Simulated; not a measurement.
# S2Rb2, r2SCAN: a self-consistent calculation at fixed positions

Program: an electronic-structure code (development build), plane waves with its own PAW datasets. The cell is a crystal's, with a point defect. It was generated, and needn't be a real material.

## Input

Lengths are in Å, energies in eV and positions fractional. Keys for the starting density, mixing and convergence are left out.

```yaml
crystal:
  lattice:
    - [-0.023455, 0.030336, 3.557999]
    - [4.808671, -3.512994, 1.716656]
    - [4.834423, 3.516088, -1.780254]
  atoms:
    - { symbol: S, position: [0.724525, 0.743455, 0.203238] }
    - { symbol: S, position: [0.280721, 0.207686, 0.827116] }
    - { symbol: Rb, position: [0.61294, 0.682025, 0.664945] }
    - { symbol: Rb, position: [0.380502, 0.368437, 0.297733] }
kpoints:
  mp_grid: { grid: [6, 3, 3], shift: [0.5, 0.0, 0.5] }
magnetization:
  spin_polarized: false
scf:
  occupations: { method: gaussian, width: 0.1493 }
  lower_state_search: "off"
hamiltonian:
  pseudopotentials: { kind: paw }
  xc: r2scan
basis:
  ecutwfc: 500
```

## Result

- Free energy: -8368.6197 eV per cell, -2092.1549 eV per atom (its zero depends on the PAW datasets)
- Energy extrapolated to zero smearing: -8368.5992 eV per cell
- Valence electrons: 30
- k-points at the start of the run: 27
- Spin: not polarised

Electrons near each atom are the smooth valence density's integral over a sphere (radii in Å: S 1.32, Rb 1.40). The spheres may overlap, only waves up to 11 Å⁻¹ are summed, and the values aren't ionic charges.

| Atom | Electrons |
|---|---|
| S 1 | 5.16 |
| S 2 | 5.01 |
| Rb 3 | 7.51 |
| Rb 4 | 7.57 |

Long-wave Fourier components of the smooth valence density, as the integral over the cell of the density times exp(-iG·r), in electrons:

| h k l | d, Å | Re | Im |
|---|---|---|---|
| 0 0 1 | 5.698 | -1.83 | -1.06 |
| 0 1 0 | 5.693 | -6.49 | 1.40 |
| 0 1 1 | 4.821 | 1.84 | 0.81 |
| 0 1 -1 | 3.529 | 3.60 | -4.15 |
| 1 0 -1 | 3.352 | 2.58 | -1.30 |
| 1 1 0 | 3.323 | -7.40 | -0.66 |
| 1 0 0 | 3.199 | -7.72 | -0.08 |
| 1 1 -1 | 3.155 | -9.01 | 1.49 |
| 0 1 2 | 2.926 | 10.8 | 0.43 |
| 0 2 1 | 2.924 | 7.06 | -1.68 |
| 0 0 2 | 2.849 | -8.41 | -0.58 |
| 0 2 0 | 2.847 | -7.43 | -0.48 |
| 1 -1 -1 | 2.680 | -0.53 | -0.06 |
| 1 0 -2 | 2.655 | -2.05 | -0.39 |

This state isn't known to be the ground state.
